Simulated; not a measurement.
# Pr2O6Al2, PBE +U: a self-consistent calculation at fixed positions

Program: an electronic-structure code (development build), plane waves with its own PAW datasets. The cell matches entry 1521175 of the Crystallography Open Database, at 0.963 times its volume per atom.

## Input

Lengths are in Å, energies in eV and positions fractional. Keys for the starting density, mixing and convergence are left out.

```yaml
crystal:
  lattice:
    - [2.64156891, 1.52511305, 4.29445522]
    - [-2.64156891, 1.52511305, 4.29445522]
    - [0.0, -3.05021622, 4.29445522]
  atoms:
    - { symbol: Pr, position: [0.25, 0.25, 0.25] }
    - { symbol: Pr, position: [0.75, 0.75, 0.75] }
    - { symbol: O, position: [0.7887, 0.7113, 0.25] }
    - { symbol: O, position: [0.25, 0.7887, 0.7113] }
    - { symbol: O, position: [0.7113, 0.25, 0.7887] }
    - { symbol: O, position: [0.2113, 0.2887, 0.75] }
    - { symbol: O, position: [0.75, 0.2113, 0.2887] }
    - { symbol: O, position: [0.2887, 0.75, 0.2113] }
    - { symbol: Al, position: [0.0, 0.0, 0.0] }
    - { symbol: Al, position: [0.5, 0.5, 0.5] }
kpoints:
  mp_grid: { grid: [4, 4, 4], shift: [0.5, 0.5, 0.5] }
magnetization:
  spin_polarized: true
scf:
  occupations: { method: fermi_dirac }
hamiltonian:
  pseudopotentials: { kind: paw }
  xc: pbe
  hubbard:
    projectors: all-electron-ortho-atomic
    sites: [{ species: Pr, l: f, u_eff: 2.82 }]
basis:
  ecutwfc: 420
```

## Result

- Free energy: -18365.0678 eV per cell, -1836.5068 eV per atom (its zero depends on the PAW datasets)
- Energy extrapolated to zero smearing: -18365.0678 eV per cell
- Valence electrons: 68
- k-points at the start of the run: 32 (the crystal's symmetry wasn't imposed)
- Spin: collinear
- Total spin moment of the cell: about 4.0 μB

Electrons near each atom are the smooth valence density's integral over a sphere (radii in Å: Pr 1.40, O 0.95, Al 1.40). The spheres may overlap, only waves up to 11 Å⁻¹ are summed, and the values aren't ionic charges. The spin moments are the program's own, from other spheres that don't overlap.

| Atom | Electrons | Spin moment, μB |
|---|---|---|
| Pr 1 | 10.42 | 1.91 |
| Pr 2 | 10.42 | 1.91 |
| O 3 | 5.84 | -0.01 |
| O 4 | 5.83 | -0.01 |
| O 5 | 5.84 | -0.01 |
| O 6 | 5.84 | -0.01 |
| O 7 | 5.83 | -0.01 |
| O 8 | 5.84 | -0.01 |
| Al 9 | 4.30 | 0.00 |
| Al 10 | 4.30 | 0.00 |

Long-wave Fourier components of the smooth valence density, as its integral over the cell times exp(-iG·r), in electrons:

| h k l | d, Å | Re | Im |
|---|---|---|---|
| 1 1 0 | 3.730 | -3.09 | 0.00 |
| 0 1 1 | 3.730 | -3.08 | 0.00 |
| 1 0 1 | 3.730 | -3.09 | 0.00 |
| 1 -1 0 | 2.642 | 0.93 | 0.00 |
| 0 1 -1 | 2.642 | 0.91 | 0.00 |
| 1 0 -1 | 2.642 | 0.92 | 0.00 |
| 1 2 1 | 2.634 | 1.85 | 0.00 |
| 2 1 1 | 2.634 | 1.87 | 0.00 |
| 1 1 2 | 2.634 | 1.85 | 0.00 |
| 1 2 0 | 2.250 | 6.81 | 0.00 |
| 2 1 0 | 2.250 | -6.81 | 0.00 |
| 0 2 1 | 2.250 | -6.81 | 0.00 |
| 2 0 1 | 2.250 | 6.81 | 0.00 |
| 1 0 2 | 2.250 | -6.81 | 0.00 |

This state isn't known to be the ground state. An open f shell has many self-consistent states, and a run often ends in a higher one.
